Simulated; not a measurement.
# F4S4Hg6, BLYP: a self-consistent calculation at fixed positions

Program: an electronic-structure code (development build), plane waves with its own PAW datasets. The cell matches entry 1528807 of the Crystallography Open Database, at 1.006 times its volume per atom.

## Input

Lengths are in Å, energies in eV and positions fractional. Keys for the starting density, mixing and convergence are left out.

```yaml
crystal:
  lattice:
    - [-4.078761, 4.078761, 4.078761]
    - [4.078761, -4.078761, 4.078761]
    - [4.078761, 4.078761, -4.078761]
  atoms:
    - { symbol: F, position: [0.08, 0.08, 0.08] }
    - { symbol: F, position: [0.5, 0.0, 0.42] }
    - { symbol: F, position: [0.42, 0.5, 0.0] }
    - { symbol: F, position: [0.0, 0.42, 0.5] }
    - { symbol: S, position: [0.576, 0.576, 0.576] }
    - { symbol: S, position: [0.5, 0.0, 0.924] }
    - { symbol: S, position: [0.924, 0.5, 0.0] }
    - { symbol: S, position: [0.0, 0.924, 0.5] }
    - { symbol: Hg, position: [0.25, 0.578, 0.328] }
    - { symbol: Hg, position: [0.75, 0.922, 0.172] }
    - { symbol: Hg, position: [0.328, 0.25, 0.578] }
    - { symbol: Hg, position: [0.172, 0.75, 0.922] }
    - { symbol: Hg, position: [0.578, 0.328, 0.25] }
    - { symbol: Hg, position: [0.922, 0.172, 0.75] }
kpoints:
  mp_grid: { grid: [3, 3, 3], shift: [0.5, 0.5, 0.5] }
magnetization:
  spin_polarized: false
scf:
  occupations: { method: gaussian, width: 0.0245 }
  lower_state_search: "off"
hamiltonian:
  pseudopotentials: { kind: paw }
  xc: blyp
basis:
  ecutwfc: 420
```

## Result

- Free energy: -89913.6196 eV per cell, -6422.4014 eV per atom (its zero depends on the PAW datasets)
- Energy extrapolated to zero smearing: -89913.6196 eV per cell
- Valence electrons: 172
- k-points at the start of the run: 4
- Spin: not polarised

Electrons near each atom are the smooth valence density's integral over a sphere (radii in Å: F 0.96, S 1.32, Hg 1.40). The spheres may overlap, only waves up to 11 Å⁻¹ are summed, and the values aren't ionic charges.

| Atom | Electrons |
|---|---|
| F 1 | 6.63 |
| F 2 | 6.63 |
| F 3 | 6.63 |
| F 4 | 6.63 |
| S 5 | 5.42 |
| S 6 | 5.42 |
| S 7 | 5.42 |
| S 8 | 5.42 |
| Hg 9 | 18.58 |
| Hg 10 | 18.58 |
| Hg 11 | 18.58 |
| Hg 12 | 18.58 |
| Hg 13 | 18.58 |
| Hg 14 | 18.58 |

Long-wave Fourier components of the smooth valence density, as its integral over the cell times exp(-iG·r), in electrons:

| h k l | d, Å | Re | Im |
|---|---|---|---|
| 0 0 1 | 5.768 | 0.00 | -16.3 |
| 0 1 0 | 5.768 | 0.00 | -16.3 |
| 0 1 -1 | 5.768 | 0.00 | 16.3 |
| 1 0 0 | 5.768 | 0.00 | -16.3 |
| 1 0 -1 | 5.768 | 0.00 | -16.3 |
| 1 -1 0 | 5.768 | 0.00 | 16.3 |
| 1 1 -1 | 4.079 | -8.54 | 0.00 |
| 1 -1 1 | 4.079 | -8.54 | 0.00 |
| 1 -1 -1 | 4.079 | -8.54 | 0.00 |
| 0 1 1 | 3.330 | 18.4 | 29.1 |
| 0 1 -2 | 3.330 | 18.4 | 29.1 |
| 1 0 1 | 3.330 | 18.4 | 29.1 |
| 1 0 -2 | 3.330 | -18.4 | -29.1 |
| 1 -2 0 | 3.330 | 18.4 | 29.1 |

This state isn't known to be the ground state.
